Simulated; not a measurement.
# Sr2H2I2, a composed functional: a self-consistent calculation at fixed positions

Program: an electronic-structure code (development build), plane waves with its own PAW datasets. The cell is strained, with displaced atoms. It was generated, and needn't be a real material.

## Input

Lengths are in Å, energies in eV and positions fractional. Keys for the starting density, mixing and convergence are left out.

```yaml
crystal:
  lattice:
    - [4.545503, 0.095677, -0.164838]
    - [0.095677, 4.245517, 0.061928]
    - [-0.318664, 0.119718, 8.55296]
  atoms:
    - { symbol: Sr, position: [0.038161, 0.464014, 0.19513] }
    - { symbol: Sr, position: [0.491497, 0.029419, 0.804969] }
    - { symbol: H, position: [0.036614, 0.04254, 0.992477] }
    - { symbol: H, position: [0.508529, 0.468244, 0.000336] }
    - { symbol: I, position: [0.03713, 0.540352, 0.70273] }
    - { symbol: I, position: [0.49189, 0.001603, 0.297233] }
kpoints:
  mp_grid: { grid: [4, 4, 2], shift: [0.5, 0.0, 0.5] }
magnetization:
  spin_polarized: false
scf:
  occupations: { method: fermi_dirac, width: 0.1062 }
  lower_state_search: "off"
hamiltonian:
  pseudopotentials: { kind: paw }
  xc: { exchange: { pbe: 0.4, rpw86: 0.6 }, correlation: pbe }
basis:
  ecutwfc: 420
```

## Result

- Free energy: -22260.1259 eV per cell, -3710.0210 eV per atom (its zero depends on the PAW datasets)
- Energy extrapolated to zero smearing: -22260.1259 eV per cell
- Valence electrons: 56
- k-points at the start of the run: 16
- Spin: not polarised

Electrons near each atom are the smooth valence density's integral over a sphere (radii in Å: Sr 1.40, H 0.66, I 1.40). The spheres may overlap, only waves up to 11 Å⁻¹ are summed, and the values aren't ionic charges.

| Atom | Electrons |
|---|---|
| Sr 1 | 8.03 |
| Sr 2 | 8.02 |
| H 3 | 0.62 |
| H 4 | 0.62 |
| I 5 | 15.21 |
| I 6 | 15.21 |

Long-wave Fourier components of the smooth valence density, as its integral over the cell times exp(-iG·r), in electrons:

| h k l | d, Å | Re | Im |
|---|---|---|---|
| 0 0 1 | 8.533 | -1.19 | 0.05 |
| 1 0 0 | 4.533 | -0.55 | -5.91 |
| 0 0 2 | 4.266 | -29.2 | 0.09 |
| 0 1 0 | 4.241 | 0.45 | 0.04 |
| 1 0 -1 | 4.132 | -1.12 | -12.2 |
| 1 0 1 | 3.885 | 1.10 | 12.5 |
| 0 1 1 | 3.846 | -3.38 | -14.2 |
| 0 1 -1 | 3.752 | 3.12 | 9.81 |
| 1 0 -2 | 3.229 | 1.99 | 21.8 |
| 1 1 0 | 3.169 | -28.1 | 4.95 |
| 0 1 2 | 3.055 | 1.09 | 16.4 |
| 1 -1 0 | 3.029 | -27.4 | -0.02 |
| 1 1 -1 | 2.999 | 9.43 | -2.52 |
| 1 0 2 | 2.997 | -1.25 | -13.6 |

This state isn't known to be the ground state.
